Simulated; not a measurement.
# Si2Cu2Te2, PBE: a self-consistent calculation at fixed positions

Program: an electronic-structure code (development build), plane waves with its own PAW datasets. The cell is a known structure type with other elements put in, at an estimated volume. It was generated, and needn't be a real material.

## Input

Lengths are in Å, energies in eV and positions fractional. Keys for the starting density, mixing and convergence are left out.

```yaml
crystal:
  lattice:
    - [3.624399, 0.0, 0.0]
    - [0.0, 3.624399, 0.0]
    - [0.0, 0.0, 9.390043]
  atoms:
    - { symbol: Si, position: [0.0, 0.0, 0.0] }
    - { symbol: Si, position: [0.5, 0.5, 0.0] }
    - { symbol: Cu, position: [0.0, 0.5, 0.23] }
    - { symbol: Cu, position: [0.5, 0.0, 0.77] }
    - { symbol: Te, position: [0.0, 0.5, 0.64] }
    - { symbol: Te, position: [0.5, 0.0, 0.36] }
kpoints:
  mp_grid: { grid: [5, 5, 2], shift: [0.5, 0.5, 0.0] }
magnetization:
  spin_polarized: false
scf:
  occupations: { method: fermi_dirac }
  lower_state_search: "off"
hamiltonian:
  pseudopotentials: { kind: paw }
  xc: pbe
basis:
  ecutwfc: 420
```

## Result

- Free energy: -28479.7716 eV per cell, -4746.6286 eV per atom (its zero depends on the PAW datasets)
- Energy extrapolated to zero smearing: -28479.7016 eV per cell
- Valence electrons: 78
- k-points at the start of the run: 12
- Spin: not polarised

Electrons near each atom are the smooth valence density's integral over a sphere (radii in Å: Si 1.40, Cu 1.40, Te 1.40). The spheres may overlap, only waves up to 11 Å⁻¹ are summed, and the values aren't ionic charges.

| Atom | Electrons |
|---|---|
| Si 1 | 3.19 |
| Si 2 | 3.19 |
| Cu 3 | 18.33 |
| Cu 4 | 18.33 |
| Te 5 | 13.96 |
| Te 6 | 13.96 |

Long-wave Fourier components of the smooth valence density, as its integral over the cell times exp(-iG·r), in electrons:

| h k l | d, Å | Re | Im |
|---|---|---|---|
| 0 0 1 | 9.390 | -7.48 | 0.00 |
| 0 0 2 | 4.695 | -32.6 | 0.00 |
| 0 1 1 | 3.381 | 0.00 | 14.4 |
| 0 1 -1 | 3.381 | 0.00 | -14.4 |
| 1 0 1 | 3.381 | 0.00 | -14.4 |
| 1 0 -1 | 3.381 | 0.00 | 14.4 |
| 0 0 3 | 3.130 | 8.39 | 0.00 |
| 0 1 2 | 2.869 | 0.00 | 24.7 |
| 0 1 -2 | 2.869 | 0.00 | -24.7 |
| 1 0 2 | 2.869 | 0.00 | -24.7 |
| 1 0 -2 | 2.869 | 0.00 | 24.7 |
| 1 1 0 | 2.563 | -41.9 | 0.00 |
| 1 -1 0 | 2.563 | -41.9 | 0.00 |
| 1 1 1 | 2.472 | 7.43 | 0.00 |

This state isn't known to be the ground state.
